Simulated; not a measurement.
# Gd2Tl6O6Si3, PBE: a self-consistent calculation at fixed positions

Program: an electronic-structure code (development build), plane waves with its own PAW datasets. The cell is a stack of two films. It was generated, and needn't be a real material.

## Input

Lengths are in Å, energies in eV and positions fractional. Keys for the starting density, mixing and convergence are left out.

```yaml
crystal:
  lattice:
    - [4.785964, 0.002355, 0.014316]
    - [-0.002509, -4.913043, -0.060553]
    - [0.042268, 0.167811, 14.159915]
  atoms:
    - { symbol: Gd, position: [0.033717, 0.725943, 0.099939] }
    - { symbol: Gd, position: [0.030357, 0.705009, 0.407664] }
    - { symbol: Tl, position: [0.549267, 0.193315, 0.088078] }
    - { symbol: Tl, position: [0.551209, 0.265686, 0.420361] }
    - { symbol: Tl, position: [0.027305, 0.211147, 0.245784] }
    - { symbol: Tl, position: [0.040703, 0.226815, 0.57746] }
    - { symbol: Tl, position: [0.545095, 0.745835, 0.266135] }
    - { symbol: Tl, position: [0.525433, 0.692964, 0.572708] }
    - { symbol: O, position: [0.201447, 0.644944, 0.710009] }
    - { symbol: O, position: [0.702579, 0.896913, 0.843071] }
    - { symbol: O, position: [0.130367, 0.303615, 0.93459] }
    - { symbol: O, position: [0.207949, 0.130488, 0.777166] }
    - { symbol: O, position: [0.256979, 0.794472, 0.929238] }
    - { symbol: O, position: [0.623453, 0.438616, 0.822011] }
    - { symbol: Si, position: [0.584903, 0.697921, 0.916081] }
    - { symbol: Si, position: [0.095961, 0.07508, 0.875243] }
    - { symbol: Si, position: [0.392888, 0.354958, 0.731904] }
kpoints:
  mp_grid: { grid: [4, 4, 2], shift: [0.0, 0.0, 0.5] }
magnetization:
  spin_polarized: false
scf:
  occupations: { method: fermi_dirac }
  lower_state_search: "off"
hamiltonian:
  pseudopotentials: { kind: paw }
  xc: pbe
basis:
  ecutwfc: 420
```

## Result

- Free energy: -92627.7862 eV per cell, -5448.6933 eV per atom (its zero depends on the PAW datasets)
- Energy extrapolated to zero smearing: -92626.8413 eV per cell
- Valence electrons: 162
- k-points at the start of the run: 16
- Spin: not polarised

Electrons near each atom are the smooth valence density's integral over a sphere (radii in Å: Gd 1.40, Tl 1.40, O 0.95, Si 1.40). The spheres may overlap, only waves up to 11 Å⁻¹ are summed, and the values aren't ionic charges.

| Atom | Electrons |
|---|---|
| Gd 1 | 15.76 |
| Gd 2 | 15.87 |
| Tl 3 | 11.24 |
| Tl 4 | 11.35 |
| Tl 5 | 11.36 |
| Tl 6 | 11.25 |
| Tl 7 | 11.37 |
| Tl 8 | 11.28 |
| O 9 | 5.58 |
| O 10 | 5.80 |
| O 11 | 5.94 |
| O 12 | 6.10 |
| O 13 | 5.88 |
| O 14 | 5.76 |
| Si 15 | 5.76 |
| Si 16 | 7.43 |
| Si 17 | 5.69 |

Long-wave Fourier components of the smooth valence density, as its integral over the cell times exp(-iG·r), in electrons:

| h k l | d, Å | Re | Im |
|---|---|---|---|
| 0 0 1 | 14.157 | -2.41 | -10.9 |
| 0 0 2 | 7.078 | 3.00 | 5.02 |
| 0 1 0 | 4.912 | -4.38 | 9.10 |
| 1 0 0 | 4.786 | 8.02 | -11.5 |
| 0 0 3 | 4.719 | -11.7 | -4.83 |
| 0 1 -1 | 4.676 | 2.64 | 2.07 |
| 0 1 1 | 4.606 | 16.0 | -1.67 |
| 1 0 1 | 4.542 | 10.8 | -11.2 |
| 1 0 -1 | 4.526 | -7.56 | 4.85 |
| 0 1 -2 | 4.082 | -1.46 | 2.17 |
| 0 1 2 | 3.991 | -4.32 | 2.26 |
| 1 0 2 | 3.976 | -0.30 | -3.81 |
| 1 0 -2 | 3.954 | 5.59 | 4.08 |
| 0 0 4 | 3.539 | -15.8 | -10.6 |

This state isn't known to be the ground state.
